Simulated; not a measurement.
# Rh4Pr2, a composed functional: a self-consistent calculation at fixed positions

Program: an electronic-structure code (development build), plane waves with its own PAW datasets. The cell is a known structure type with other elements put in, at an estimated volume. It was generated, and needn't be a real material.

## Input

Lengths are in Å, energies in eV and positions fractional. Keys for the starting density, mixing and convergence are left out.

```yaml
crystal:
  lattice:
    - [0.0, 3.821719, 3.821719]
    - [3.821719, 0.0, 3.821719]
    - [3.821719, 3.821719, 0.0]
  atoms:
    - { symbol: Rh, position: [0.625, 0.625, 0.625] }
    - { symbol: Rh, position: [0.125, 0.625, 0.625] }
    - { symbol: Rh, position: [0.625, 0.625, 0.125] }
    - { symbol: Rh, position: [0.625, 0.125, 0.625] }
    - { symbol: Pr, position: [0.0, 0.0, 0.0] }
    - { symbol: Pr, position: [0.25, 0.25, 0.25] }
kpoints:
  mp_grid: { grid: [2, 2, 2], shift: [0, 0, 0] }
magnetization:
  spin_polarized: false
scf:
  occupations: { method: cold, width: 0.2845 }
hamiltonian:
  pseudopotentials: { kind: paw }
  xc:
    exchange: hjs_pbesol
    correlation: pbesol
    exx: { coeff: 0.185, omega: 0.292 }
basis:
  ecutwfc: 420
```

## Result

The hybrid ran on the mesh above. Its free energy and density were then corrected to a 4×4×4 mesh, by adding the change that a PBEsol run showed between the two meshes.

- Free energy: -39137.4374 eV per cell, -6522.9062 eV per atom (its zero depends on the PAW datasets)
- Valence electrons: 94
- k-points at the start of the run: 3
- Spin: not polarised

Electrons near each atom are the smooth valence density's integral over a sphere (radii in Å: Rh 1.40, Pr 1.40). The spheres may overlap, only waves up to 11 Å⁻¹ are summed, and the values aren't ionic charges.

| Atom | Electrons |
|---|---|
| Rh 1 | 16.35 |
| Rh 2 | 16.35 |
| Rh 3 | 16.35 |
| Rh 4 | 16.35 |
| Pr 5 | 10.46 |
| Pr 6 | 10.46 |

Long-wave Fourier components of the smooth valence density, as its integral over the cell times exp(-iG·r), in electrons:

| h k l | d, Å | Re | Im |
|---|---|---|---|
| 0 0 1 | 4.413 | -10.8 | 10.8 |
| 0 1 0 | 4.413 | -10.8 | 10.8 |
| 1 0 0 | 4.413 | -10.8 | 10.8 |
| 1 1 1 | 4.413 | -10.8 | -10.8 |
| 0 1 -1 | 2.702 | 9.30 | 0.00 |
| 1 0 -1 | 2.702 | 9.30 | 0.00 |
| 1 1 2 | 2.702 | 9.30 | 0.00 |
| 1 2 1 | 2.702 | 9.30 | 0.00 |
| 1 -1 0 | 2.702 | 9.30 | 0.00 |
| 2 1 1 | 2.702 | 9.30 | 0.00 |
| 0 1 2 | 2.305 | 15.0 | 15.0 |
| 0 2 1 | 2.305 | 15.0 | 15.0 |
| 1 0 2 | 2.305 | 15.0 | 15.0 |
| 1 1 -1 | 2.305 | 15.0 | -15.0 |

This state isn't known to be the ground state.
